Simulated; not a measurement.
# RbBrW, a composed functional: a self-consistent calculation at fixed positions

Program: an electronic-structure code (development build), plane waves with its own PAW datasets. The system is an isolated atom, molecule or cluster in a periodic box.

## Input

Lengths are in Å, energies in eV and positions fractional. Keys for the starting density, mixing and convergence are left out.

```yaml
crystal:
  lattice:
    - [15.544415, 0.0, 0.0]
    - [0.0, 15.544415, 0.0]
    - [0.0, 0.0, 15.544415]
  atoms:
    - { symbol: Rb, position: [0.5, 0.5, 0.5] }
    - { symbol: Br, position: [0.506432145, 0.335747063, 0.664252937] }
    - { symbol: W, position: [0.664252937, 0.335747063, 0.664252937], spin: 1 }
kpoints:
  mp_grid: { grid: [1, 1, 1], shift: [0.0, 0.0, 0.0] }
magnetization:
  spin_polarized: true
scf:
  occupations: { method: fermi_dirac }
hamiltonian:
  pseudopotentials: { kind: paw }
  xc: { exchange: r2scan, correlation: pbe }
basis:
  ecutwfc: 500
```

## Result

- Free energy: -16459.6210 eV per cell, -5486.5403 eV per atom (its zero depends on the PAW datasets)
- Energy extrapolated to zero smearing: -16459.5635 eV per cell
- Valence electrons: 30
- k-points at the start of the run: 1
- Spin: collinear
- Total spin moment of the cell: about 6.0 μB

Electrons near each atom are the smooth valence density's integral over a sphere (radii in Å: Rb 1.40, Br 1.40, W 1.40). The spheres may overlap, only waves up to 11 Å⁻¹ are summed, and the values aren't ionic charges. The spin moments are the program's own, from other spheres that don't overlap.

| Atom | Electrons | Spin moment, μB |
|---|---|---|
| Rb 1 | 7.44 | 0.02 |
| Br 2 | 6.21 | 0.04 |
| W 3 | 12.14 | 2.77 |

Long-wave Fourier components of the smooth valence density, as its integral over the cell times exp(-iG·r), in electrons:

| h k l | d, Å | Re | Im |
|---|---|---|---|
| 0 0 1 | 15.544 | -18.9 | 17.9 |
| 0 1 0 | 15.544 | -18.9 | -17.9 |
| 1 0 0 | 15.544 | -22.2 | 12.1 |
| 0 1 1 | 10.992 | 28.2 | 0.00 |
| 0 1 -1 | 10.992 | -1.67 | 17.8 |
| 1 0 1 | 10.992 | 4.79 | -17.7 |
| 1 0 -1 | 10.992 | 25.0 | 5.55 |
| 1 1 0 | 10.992 | 25.0 | 5.55 |
| 1 -1 0 | 10.992 | 4.79 | -17.7 |
| 1 1 1 | 8.975 | -20.9 | 11.4 |
| 1 1 -1 | 8.975 | -11.6 | -17.0 |
| 1 -1 1 | 8.975 | 8.71 | 6.25 |
| 1 -1 -1 | 8.975 | -20.9 | 11.4 |
| 0 0 2 | 7.772 | -1.51 | -16.8 |

This state isn't known to be the ground state.
